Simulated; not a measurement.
# S2CuSc, a composed functional: a self-consistent calculation at fixed positions

Program: an electronic-structure code (development build), plane waves with its own PAW datasets. The cell is strained, with displaced atoms. It was generated, and needn't be a real material.

## Input

Lengths are in Å, energies in eV and positions fractional. Keys for the starting density, mixing and convergence are left out.

```yaml
crystal:
  lattice:
    - [1.91701, 3.220917, 0.01899]
    - [-1.820568, 3.165236, -0.02138]
    - [0.06594, -0.002254, 5.90552]
  atoms:
    - { symbol: S, position: [0.326351, 0.356885, 0.772035] }
    - { symbol: S, position: [0.657437, 0.69127, 0.253925] }
    - { symbol: Cu, position: [0.328247, 0.323613, 0.405406], spin: 1.0 }
    - { symbol: Sc, position: [0.018928, 0.994495, 0.002804] }
kpoints:
  mp_grid: { grid: [3, 3, 2], shift: [0, 0, 0] }
magnetization:
  spin_polarized: true
scf:
  occupations: { method: fermi_dirac }
hamiltonian:
  pseudopotentials: { kind: paw }
  xc:
    exchange: pbe
    correlation: pbe
    exx: { coeff: 0.142, omega: 0.141 }
basis:
  ecutwfc: 420
```

## Result

The hybrid ran on the mesh above. Its free energy and density were then corrected to a 6×6×3 mesh, by adding the change that a PBE run showed between the two meshes.

- Free energy: -10570.5733 eV per cell, -2642.6433 eV per atom (its zero depends on the PAW datasets)
- Valence electrons: 42
- k-points at the start of the run: 10
- Spin: collinear, with every site's spin moment under 0.01 μB

Electrons near each atom are the smooth valence density's integral over a sphere (radii in Å: S 1.32, Cu 1.40, Sc 1.40). The spheres may overlap, only waves up to 11 Å⁻¹ are summed, and the values aren't ionic charges.

| Atom | Electrons |
|---|---|
| S 1 | 5.57 |
| S 2 | 5.62 |
| Cu 3 | 18.91 |
| Sc 4 | 9.63 |

Long-wave Fourier components of the smooth valence density, as the integral over the cell of the density times exp(-iG·r), in electrons:

| h k l | d, Å | Re | Im |
|---|---|---|---|
| 0 0 1 | 5.904 | -4.84 | -9.95 |
| 1 0 0 | 3.267 | -3.58 | -14.3 |
| 1 1 0 | 3.192 | -5.05 | 11.9 |
| 0 1 0 | 3.183 | -3.02 | -12.7 |
| 0 0 2 | 2.952 | 6.54 | 14.1 |
| 1 0 1 | 2.881 | 8.62 | 13.3 |
| 1 0 -1 | 2.837 | 14.2 | 5.41 |
| 0 1 -1 | 2.825 | 14.0 | 7.61 |
| 1 1 -1 | 2.809 | 10.1 | -14.6 |
| 1 1 1 | 2.807 | 14.9 | -4.79 |
| 0 1 1 | 2.779 | 7.67 | 13.1 |
| 1 0 2 | 2.211 | 14.1 | -10.3 |
| 0 1 -2 | 2.186 | -6.78 | 1.32 |
| 1 0 -2 | 2.171 | -6.78 | 1.15 |

This state isn't known to be the ground state.
